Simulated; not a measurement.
# Na2O4Ti2, r2SCAN +U with spin-orbit coupling: a self-consistent calculation at fixed positions

Program: an electronic-structure code (development build), plane waves with its own PAW datasets. The cell is a known structure type with other elements put in, at an estimated volume. It was generated, and needn't be a real material.

## Input

Lengths are in Å, energies in eV and positions fractional. Keys for the starting density, mixing and convergence are left out.

```yaml
crystal:
  lattice:
    - [3.212579, 1.389697, 0.0]
    - [-3.212579, 4.169089, 0.0]
    - [-0.054406, 1.389696, -5.304832]
  atoms:
    - { symbol: Na, position: [0.0, 0.5, 0.5] }
    - { symbol: Na, position: [0.5, 0.0, 0.5] }
    - { symbol: O, position: [0.11145, 0.22195, 0.2227] }
    - { symbol: O, position: [0.61145, 0.72195, 0.2227] }
    - { symbol: O, position: [0.38855, 0.27805, 0.7773] }
    - { symbol: O, position: [0.88855, 0.77805, 0.7773] }
    - { symbol: Ti, position: [0.0, 0.0, 0.0], spin: 1, spin_axis: [-0.00992, 0.2534, -0.96731] }
    - { symbol: Ti, position: [0.5, 0.5, 0.0], spin: -1, spin_axis: [-0.00992, 0.2534, -0.96731] }
kpoints:
  mp_grid: { grid: [5, 4, 4], shift: [0.5, 0.5, 0.5] }
magnetization:
  noncollinear: true
  spin_orbit: true
scf:
  occupations: { method: fermi_dirac }
hamiltonian:
  pseudopotentials: { kind: paw_fr }
  xc: r2scan
  hubbard:
    projectors: all-electron-ortho-atomic
    sites: [{ species: Ti, l: d, u_eff: 3.42 }]
basis:
  ecutwfc: 500
```

## Result

- Free energy: -10262.2168 eV per cell, -1282.7771 eV per atom (its zero depends on the PAW datasets)
- Energy extrapolated to zero smearing: -10262.2168 eV per cell
- Valence electrons: 66
- k-points at the start of the run: 40
- Spin: spinor wavefunctions
- Total spin moment of the cell: about (0.0, 0.0, 0.0) μB

Electrons near each atom are the smooth valence density's integral over a sphere (radii in Å: Na 1.40, O 0.95, Ti 1.40). The spheres may overlap, only waves up to 11 Å⁻¹ are summed, and the values aren't ionic charges. The spin moments are the program's own, under a smooth weight round each atom that overlaps its neighbours', so an atom can show some of a neighbour's spin and they needn't add up to the total.

| Atom | Electrons | Spin moment (x, y, z), μB |
|---|---|---|
| Na 1 | 8.46 | 0.00, 0.00, 0.00 |
| Na 2 | 8.46 | 0.00, 0.00, 0.00 |
| O 3 | 5.86 | 0.00, -0.01, 0.03 |
| O 4 | 5.86 | 0.00, 0.01, -0.03 |
| O 5 | 5.86 | 0.00, 0.01, -0.03 |
| O 6 | 5.86 | 0.00, -0.01, 0.03 |
| Ti 7 | 12.24 | -0.01, 0.17, -0.66 |
| Ti 8 | 12.24 | 0.01, -0.17, 0.66 |

Eigenvalues of the Hubbard occupation matrices (spin and orbital together):

- Ti 7 3d: 0.10 0.10 0.11 0.12 0.13 0.16 0.17 0.29 0.31 0.87
- Ti 8 3d: 0.10 0.10 0.11 0.12 0.13 0.16 0.17 0.29 0.31 0.87

Long-wave Fourier components of the smooth valence density, as its integral over the cell times exp(-iG·r), in electrons:

| h k l | d, Å | Re | Im |
|---|---|---|---|
| 0 0 1 | 5.305 | 7.54 | 0.00 |
| 1 -1 0 | 3.212 | 16.2 | 0.00 |
| 1 -1 -1 | 2.760 | 17.6 | 0.00 |
| 1 -1 1 | 2.736 | 39.3 | 0.00 |
| 0 0 2 | 2.652 | 9.98 | 0.00 |
| 1 1 0 | 2.482 | -7.96 | 0.00 |
| 0 2 1 | 2.482 | -7.96 | 0.00 |
| 1 1 1 | 2.478 | 9.65 | 0.00 |
| 0 2 0 | 2.478 | 9.66 | 0.00 |
| 1 1 -1 | 2.073 | 31.1 | 0.00 |
| 0 2 2 | 2.073 | 31.1 | 0.00 |
| 0 2 -1 | 2.065 | 1.37 | 0.00 |
| 1 1 2 | 2.065 | 1.37 | 0.00 |
| 1 -1 -2 | 2.056 | -12.8 | 0.00 |

This state isn't known to be the ground state.
